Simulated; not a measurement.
# Cr2Ag2Se2, HSE06: a self-consistent calculation at fixed positions

Program: an electronic-structure code (development build), plane waves with its own PAW datasets. The cell is a known structure type with other elements put in, at an estimated volume. It was generated, and needn't be a real material.

## Input

Lengths are in Å, energies in eV and positions fractional. Keys for the starting density, mixing and convergence are left out.

```yaml
crystal:
  lattice:
    - [4.14213, 0.0, 0.0]
    - [0.0, 4.106814, 0.0]
    - [0.0, 0.0, 6.367075]
  atoms:
    - { symbol: Cr, position: [0.25, 0.75, 0.105], spin: 3.0 }
    - { symbol: Cr, position: [0.75, 0.25, 0.895], spin: 3.0 }
    - { symbol: Ag, position: [0.25, 0.25, 0.449], spin: 0.0 }
    - { symbol: Ag, position: [0.75, 0.75, 0.551], spin: 0.0 }
    - { symbol: Se, position: [0.25, 0.25, 0.873], spin: 0.0 }
    - { symbol: Se, position: [0.75, 0.75, 0.127], spin: 0.0 }
kpoints:
  mp_grid: { grid: [3, 3, 2], shift: [0, 0, 0] }
magnetization:
  spin_polarized: true
scf:
  occupations: { method: fermi_dirac }
hamiltonian:
  pseudopotentials: { kind: paw }
  xc: hse06
basis:
  ecutwfc: 420
```

## Result

The hybrid ran on the mesh above. Its free energy and density were then corrected to a 4×5×3 mesh, by adding the change that a PBE run showed between the two meshes.

- Free energy: -32878.8958 eV per cell, -5479.8160 eV per atom (its zero depends on the PAW datasets)
- Valence electrons: 98
- k-points at the start of the run: 8
- Spin: collinear
- Total spin moment of the cell: about 7.0 μB

Electrons near each atom are the smooth valence density's integral over a sphere (radii in Å: Cr 1.40, Ag 1.40, Se 1.40). The spheres may overlap, only waves up to 11 Å⁻¹ are summed, and the values aren't ionic charges. The spin moments are the program's own, from other spheres that don't overlap.

| Atom | Electrons | Spin moment, μB |
|---|---|---|
| Cr 1 | 14.11 | 2.83 |
| Cr 2 | 14.11 | 2.83 |
| Ag 3 | 18.01 | -0.02 |
| Ag 4 | 18.01 | -0.02 |
| Se 5 | 15.80 | -0.10 |
| Se 6 | 15.80 | -0.10 |

Long-wave Fourier components of the smooth valence density, as its integral over the cell times exp(-iG·r), in electrons:

| h k l | d, Å | Re | Im |
|---|---|---|---|
| 0 0 1 | 6.367 | 7.50 | 0.00 |
| 1 0 1 | 3.472 | -4.39 | 0.00 |
| 1 0 -1 | 3.472 | 4.39 | 0.00 |
| 0 1 1 | 3.451 | 20.7 | 0.00 |
| 0 1 -1 | 3.451 | -20.7 | 0.00 |
| 0 0 2 | 3.183 | 25.5 | 0.00 |
| 1 1 0 | 2.916 | -27.6 | 0.00 |
| 1 -1 0 | 2.916 | 27.6 | 0.00 |
| 1 1 1 | 2.651 | 21.5 | 0.00 |
| 1 1 -1 | 2.651 | 21.5 | 0.00 |
| 1 -1 1 | 2.651 | -21.5 | 0.00 |
| 1 -1 -1 | 2.651 | -21.5 | 0.00 |
| 1 0 2 | 2.524 | 16.2 | 0.00 |
| 1 0 -2 | 2.524 | -16.2 | 0.00 |

This state isn't known to be the ground state.
